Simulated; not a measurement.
# F6K2Ir, PBE: a self-consistent calculation at fixed positions

Program: an electronic-structure code (development build), plane waves with its own PAW datasets. The cell is strained, with displaced atoms. It was generated, and needn't be a real material.

## Input

Lengths are in Å, energies in eV and positions fractional. Keys for the starting density, mixing and convergence are left out.

```yaml
crystal:
  lattice:
    - [5.80172, 0.019051, -0.000978]
    - [-2.884361, 4.998632, 0.02682]
    - [-0.000785, 0.024427, 4.670688]
  atoms:
    - { symbol: F, position: [0.116212, 0.784662, 0.220841] }
    - { symbol: F, position: [0.223463, 0.388159, 0.196277] }
    - { symbol: F, position: [0.69433, 0.823318, 0.278816] }
    - { symbol: F, position: [0.874005, 0.206891, 0.791589] }
    - { symbol: F, position: [0.388188, 0.195751, 0.778896] }
    - { symbol: F, position: [0.851671, 0.672703, 0.800208] }
    - { symbol: K, position: [0.332546, 0.697328, 0.715793] }
    - { symbol: K, position: [0.640686, 0.336249, 0.243366] }
    - { symbol: Ir, position: [0.006052, 0.013125, 0.986848] }
kpoints:
  mp_grid: { grid: [4, 4, 4], shift: [0.5, 0.0, 0.5] }
magnetization:
  spin_polarized: false
scf:
  occupations: { method: fermi_dirac, width: 0.0107 }
  lower_state_search: "off"
hamiltonian:
  pseudopotentials: { kind: paw }
  xc: pbe
basis:
  ecutwfc: 420
```

## Result

- Free energy: -19862.6046 eV per cell, -2206.9561 eV per atom (its zero depends on the PAW datasets)
- Energy extrapolated to zero smearing: -19862.6011 eV per cell
- Valence electrons: 77
- k-points at the start of the run: 32
- Spin: not polarised

Electrons near each atom are the smooth valence density's integral over a sphere (radii in Å: F 0.96, K 1.40, Ir 1.40). The spheres may overlap, only waves up to 11 Å⁻¹ are summed, and the values aren't ionic charges.

| Atom | Electrons |
|---|---|
| F 1 | 6.67 |
| F 2 | 6.65 |
| F 3 | 6.64 |
| F 4 | 6.73 |
| F 5 | 6.64 |
| F 6 | 6.71 |
| K 7 | 7.83 |
| K 8 | 7.87 |
| Ir 9 | 16.08 |

Long-wave Fourier components of the smooth valence density, as the integral over the cell of the density times exp(-iG·r), in electrons:

| h k l | d, Å | Re | Im |
|---|---|---|---|
| 1 0 0 | 5.035 | 12.7 | -0.26 |
| 0 1 0 | 5.008 | 7.72 | 0.84 |
| 1 -1 0 | 5.006 | 13.0 | -2.44 |
| 0 0 1 | 4.670 | 18.7 | 0.74 |
| 0 1 1 | 3.434 | 12.3 | -0.94 |
| 1 0 1 | 3.433 | 14.6 | 0.41 |
| 1 -1 -1 | 3.425 | 11.7 | 1.20 |
| 1 0 -1 | 3.416 | 13.3 | -2.32 |
| 1 -1 1 | 3.405 | 11.5 | -5.13 |
| 0 1 -1 | 3.398 | 6.02 | -7.47 |
| 1 1 0 | 2.902 | 8.67 | 6.81 |
| 2 -1 0 | 2.901 | 9.19 | 4.16 |
| 1 -2 0 | 2.885 | 8.37 | 1.26 |
| 2 0 0 | 2.517 | -3.42 | 3.69 |

This state isn't known to be the ground state.
